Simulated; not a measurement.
# Ce2PdPtSi4, a composed functional: a self-consistent calculation at fixed positions

Program: an electronic-structure code (development build), plane waves with its own PAW datasets. The cell is a crystal's, with a point defect. It was generated, and needn't be a real material.

## Input

Lengths are in Å, energies in eV and positions fractional. Keys for the starting density, mixing and convergence are left out.

```yaml
crystal:
  lattice:
    - [4.24755, 0.015049, 0.020991]
    - [2.094439, -8.351898, -0.034912]
    - [-0.020746, -0.023021, -4.232881]
  atoms:
    - { symbol: Ce, position: [0.099176, 0.781493, 0.771351] }
    - { symbol: Ce, position: [0.873544, 0.216184, 0.24488] }
    - { symbol: Pd, position: [0.316028, 0.359241, 0.741692] }
    - { symbol: Pt, position: [0.694729, 0.619728, 0.252904] }
    - { symbol: Si, position: [0.750063, 0.517501, 0.801745] }
    - { symbol: Si, position: [0.259193, 0.486145, 0.241187] }
    - { symbol: Si, position: [0.468866, 0.065361, 0.726319] }
    - { symbol: Si, position: [0.546301, 0.916512, 0.222016] }
kpoints:
  mp_grid: { grid: [5, 2, 4], shift: [0.0, 0.0, 0.5] }
magnetization:
  spin_polarized: false
scf:
  occupations: { method: fermi_dirac }
  lower_state_search: "off"
hamiltonian:
  pseudopotentials: { kind: paw }
  xc: { exchange: { rpw86: 0.83, b88: 0.17 }, correlation: pbe }
basis:
  ecutwfc: 420
```

## Result

- Free energy: -35453.4541 eV per cell, -4431.6818 eV per atom (its zero depends on the PAW datasets)
- Energy extrapolated to zero smearing: -35453.2685 eV per cell
- Valence electrons: 76
- k-points at the start of the run: 20
- Spin: not polarised

Electrons near each atom are the smooth valence density's integral over a sphere (radii in Å: Ce 1.40, Pd 1.40, Pt 1.40, Si 1.40). The spheres may overlap, only waves up to 11 Å⁻¹ are summed, and the values aren't ionic charges.

| Atom | Electrons |
|---|---|
| Ce 1 | 9.35 |
| Ce 2 | 9.32 |
| Pd 3 | 17.70 |
| Pt 4 | 17.55 |
| Si 5 | 4.17 |
| Si 6 | 3.91 |
| Si 7 | 3.45 |
| Si 8 | 3.47 |

Long-wave Fourier components of the smooth valence density, as its integral over the cell times exp(-iG·r), in electrons:

| h k l | d, Å | Re | Im |
|---|---|---|---|
| 0 1 0 | 8.359 | -19.4 | -1.19 |
| 0 0 1 | 4.232 | 1.08 | 0.36 |
| 0 2 0 | 4.179 | -8.24 | 0.32 |
| 1 0 0 | 4.123 | -3.93 | 0.98 |
| 1 1 0 | 4.110 | -5.10 | 1.12 |
| 0 1 1 | 3.793 | 8.47 | 2.37 |
| 0 1 -1 | 3.760 | -8.12 | 0.38 |
| 1 -1 0 | 3.389 | 15.8 | -2.26 |
| 1 2 0 | 3.367 | 16.9 | 1.45 |
| 0 2 1 | 2.990 | -23.8 | -2.89 |
| 1 0 -1 | 2.972 | -23.9 | 1.01 |
| 1 1 -1 | 2.959 | 24.6 | 1.20 |
| 0 2 -1 | 2.958 | 23.1 | 2.85 |
| 1 1 1 | 2.938 | -22.8 | -2.02 |

This state isn't known to be the ground state.
